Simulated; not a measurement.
# Er2Cu4, PBE: a self-consistent calculation at fixed positions

Program: an electronic-structure code (development build), plane waves with its own PAW datasets. The cell is a known structure type with other elements put in, at an estimated volume. It was generated, and needn't be a real material.

## Input

Lengths are in Å, energies in eV and positions fractional. Keys for the starting density, mixing and convergence are left out.

```yaml
crystal:
  lattice:
    - [3.84645568, 0.0, 0.0]
    - [1.92322784, -7.10779126, 0.0]
    - [0.0, 0.0, -3.77595946]
  atoms:
    - { symbol: Er, position: [0.104, 0.792, 0.75], spin: 3.0 }
    - { symbol: Er, position: [0.896, 0.208, 0.25], spin: 3.0 }
    - { symbol: Cu, position: [0.435, 0.13, 0.75], spin: 1.0 }
    - { symbol: Cu, position: [0.565, 0.87, 0.25], spin: 1.0 }
    - { symbol: Cu, position: [0.75, 0.5, 0.75], spin: 1.0 }
    - { symbol: Cu, position: [0.25, 0.5, 0.25], spin: 1.0 }
kpoints:
  mp_grid: { grid: [5, 3, 5], shift: [0.0, 0.0, 0.5] }
magnetization:
  spin_polarized: true
scf:
  occupations: { method: gaussian, width: 0.0258 }
hamiltonian:
  pseudopotentials: { kind: paw }
  xc: pbe
basis:
  ecutwfc: 420
```

## Result

- Free energy: -50674.7251 eV per cell, -8445.7875 eV per atom (its zero depends on the PAW datasets)
- Energy extrapolated to zero smearing: -50674.7224 eV per cell
- Valence electrons: 120
- k-points at the start of the run: 38 (the crystal's symmetry wasn't imposed)
- Spin: collinear
- Total spin moment of the cell: about 5.1 μB

Electrons near each atom are the smooth valence density's integral over a sphere (radii in Å: Er 1.40, Cu 1.40). The spheres may overlap, only waves up to 11 Å⁻¹ are summed, and the values aren't ionic charges. The spin moments are the program's own, from other spheres that don't overlap.

| Atom | Electrons | Spin moment, μB |
|---|---|---|
| Er 1 | 20.08 | 2.57 |
| Er 2 | 20.08 | 2.58 |
| Cu 3 | 18.61 | 0.00 |
| Cu 4 | 18.61 | 0.00 |
| Cu 5 | 18.51 | 0.01 |
| Cu 6 | 18.51 | 0.01 |

Long-wave Fourier components of the smooth valence density, as its integral over the cell times exp(-iG·r), in electrons:

| h k l | d, Å | Re | Im |
|---|---|---|---|
| 0 1 0 | 7.108 | -0.91 | 0.00 |
| 1 0 0 | 3.713 | -3.12 | 0.00 |
| 1 1 0 | 3.713 | -3.12 | 0.00 |
| 0 2 0 | 3.554 | 1.67 | 0.00 |
| 0 1 1 | 3.335 | -7.56 | 0.00 |
| 0 1 -1 | 3.335 | 7.56 | 0.00 |
| 1 2 0 | 2.986 | -20.8 | 0.00 |
| 1 -1 0 | 2.986 | -20.8 | 0.00 |
| 1 0 1 | 2.647 | -0.34 | 0.00 |
| 1 0 -1 | 2.647 | 0.34 | 0.00 |
| 1 1 1 | 2.647 | 0.34 | 0.00 |
| 1 1 -1 | 2.647 | -0.34 | 0.00 |
| 0 2 1 | 2.588 | 13.8 | 0.00 |
| 0 2 -1 | 2.588 | -13.8 | 0.00 |

This state isn't known to be the ground state. An open f shell has many self-consistent states, and a run often ends in a higher one.
